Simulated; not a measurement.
# Ce2B4O4, BLYP: a self-consistent calculation at fixed positions

Program: an electronic-structure code (development build), plane waves with its own PAW datasets. The cell is a known structure type with other elements put in, at an estimated volume. It was generated, and needn't be a real material.

## Input

Lengths are in Å, energies in eV and positions fractional. Keys for the starting density, mixing and convergence are left out.

```yaml
crystal:
  lattice:
    - [-3.098713, 4.327095, 0.0]
    - [3.098713, 0.0, 4.790031]
    - [3.098713, 4.327095, 0.0]
  atoms:
    - { symbol: Ce, position: [0.25, 0.5, 0.25] }
    - { symbol: B, position: [0.5719, 0.5, 0.5719] }
    - { symbol: B, position: [0.9281, 0.5, 0.9281] }
    - { symbol: B, position: [0.3134, 0.0, 0.3134] }
    - { symbol: B, position: [0.6866, 0.0, 0.6866] }
    - { symbol: Ce, position: [0.0, 0.0, 0.0] }
    - { symbol: O, position: [0.8856, 0.7712, 0.6144] }
    - { symbol: O, position: [0.6144, 0.2288, 0.8856] }
    - { symbol: O, position: [0.3627, 0.7254, 0.6373] }
    - { symbol: O, position: [0.6373, 0.2746, 0.3627] }
kpoints:
  mp_grid: { grid: [4, 4, 4], shift: [0.0, 0.0, 0.0] }
magnetization:
  spin_polarized: false
scf:
  occupations: { method: gaussian, width: 0.0108 }
  lower_state_search: "off"
hamiltonian:
  pseudopotentials: { kind: paw }
  xc: blyp
basis:
  ecutwfc: 420
```

## Result

- Free energy: -16080.0783 eV per cell, -1608.0078 eV per atom (its zero depends on the PAW datasets)
- Energy extrapolated to zero smearing: -16080.0775 eV per cell
- Valence electrons: 60
- k-points at the start of the run: 18
- Spin: not polarised

Electrons near each atom are the smooth valence density's integral over a sphere (radii in Å: Ce 1.40, B 1.15, O 0.95). The spheres may overlap, only waves up to 11 Å⁻¹ are summed, and the values aren't ionic charges.

| Atom | Electrons |
|---|---|
| Ce 1 | 9.36 |
| B 2 | 2.36 |
| B 3 | 2.36 |
| B 4 | 2.36 |
| B 5 | 2.36 |
| Ce 6 | 9.38 |
| O 7 | 5.53 |
| O 8 | 5.53 |
| O 9 | 5.51 |
| O 10 | 5.51 |

Long-wave Fourier components of the smooth valence density, as its integral over the cell times exp(-iG·r), in electrons:

| h k l | d, Å | Re | Im |
|---|---|---|---|
| 0 1 0 | 4.790 | -0.20 | 0.00 |
| 0 0 1 | 4.460 | -0.82 | 1.08 |
| 0 1 1 | 4.460 | -0.82 | -1.08 |
| 1 0 0 | 4.460 | -0.82 | 1.08 |
| 1 -1 0 | 4.460 | -0.82 | -1.08 |
| 1 0 1 | 4.327 | -0.32 | 0.00 |
| 1 1 1 | 3.211 | 3.41 | 0.00 |
| 1 -1 1 | 3.211 | 3.41 | 0.00 |
| 1 -1 -1 | 3.099 | 0.05 | 0.00 |
| 0 1 -1 | 2.697 | 9.93 | -9.64 |
| 0 2 1 | 2.697 | 9.93 | -9.64 |
| 1 1 0 | 2.697 | 9.93 | 9.64 |
| 1 -2 0 | 2.697 | 9.93 | -9.64 |
| 1 0 -1 | 2.602 | 8.76 | 0.00 |

This state isn't known to be the ground state.
